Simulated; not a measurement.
# Na2Se4As2K4, r2SCAN: a self-consistent calculation at fixed positions

Program: an electronic-structure code (development build), plane waves with its own PAW datasets. The cell is a known structure type with other elements put in, at an estimated volume, with no exact symmetry. It was generated, and needn't be a real material.

## Input

Lengths are in Å, energies in eV and positions fractional. Keys for the starting density, mixing and convergence are left out.

```yaml
crystal:
  lattice:
    - [-0.06341398, -0.25225623, 6.96509138]
    - [6.61034358, 0.09727308, -0.0633018]
    - [3.44669479, 7.92775348, -3.79847747]
  atoms:
    - { symbol: Na, position: [0.221504, 0.018518, 0.953189] }
    - { symbol: Na, position: [0.75267, 0.957486, 0.012038] }
    - { symbol: Se, position: [0.601652, 0.613989, 0.218198] }
    - { symbol: Se, position: [0.33071, 0.391807, 0.755717] }
    - { symbol: Se, position: [0.905904, 0.835957, 0.808557] }
    - { symbol: Se, position: [0.058508, 0.20729, 0.188547] }
    - { symbol: As, position: [0.71122, 0.5347, 0.975236] }
    - { symbol: As, position: [0.215664, 0.479249, 0.008495] }
    - { symbol: K, position: [0.834129, 0.409109, 0.663655] }
    - { symbol: K, position: [0.19078, 0.600841, 0.354037] }
    - { symbol: K, position: [0.687562, 0.071184, 0.308216] }
    - { symbol: K, position: [0.335857, 0.913804, 0.643247] }
kpoints:
  mp_grid: { grid: [3, 3, 3], shift: [0.5, 0.0, 0.5] }
magnetization:
  spin_polarized: false
scf:
  occupations: { method: fermi_dirac }
  lower_state_search: "off"
hamiltonian:
  pseudopotentials: { kind: paw }
  xc: r2scan
basis:
  ecutwfc: 500
```

## Result

- Free energy: -40795.1018 eV per cell, -3399.5918 eV per atom (its zero depends on the PAW datasets)
- Energy extrapolated to zero smearing: -40794.9589 eV per cell
- Valence electrons: 148
- k-points at the start of the run: 14
- Spin: not polarised

Electrons near each atom are the smooth valence density's integral over a sphere (radii in Å: Na 1.40, Se 1.40, As 1.40, K 1.40). The spheres may overlap, only waves up to 11 Å⁻¹ are summed, and the values aren't ionic charges.

| Atom | Electrons |
|---|---|
| Na 1 | 8.36 |
| Na 2 | 8.28 |
| Se 3 | 14.93 |
| Se 4 | 14.96 |
| Se 5 | 15.01 |
| Se 6 | 15.00 |
| As 7 | 13.77 |
| As 8 | 13.81 |
| K 9 | 7.84 |
| K 10 | 7.84 |
| K 11 | 7.83 |
| K 12 | 7.84 |

Long-wave Fourier components of the smooth valence density, as its integral over the cell times exp(-iG·r), in electrons:

| h k l | d, Å | Re | Im |
|---|---|---|---|
| 0 0 1 | 7.735 | 42.1 | 2.96 |
| 1 0 -1 | 6.519 | -1.73 | 1.32 |
| 1 0 0 | 6.175 | 7.79 | -1.16 |
| 0 1 1 | 6.139 | -13.8 | 2.72 |
| 0 1 0 | 6.016 | -20.7 | 2.17 |
| 1 -1 -1 | 4.830 | 2.82 | -0.28 |
| 1 1 0 | 4.748 | -4.52 | -1.05 |
| 1 0 -2 | 4.293 | 3.45 | -4.22 |
| 1 -1 -2 | 4.234 | -30.7 | -11.6 |
| 0 1 2 | 4.121 | -13.4 | 9.19 |
| 1 1 -1 | 4.101 | 16.4 | 3.67 |
| 0 1 -1 | 4.011 | -2.29 | -0.05 |
| 1 0 1 | 4.005 | 15.3 | 7.36 |
| 1 1 1 | 3.995 | -29.3 | -6.70 |

This state isn't known to be the ground state.
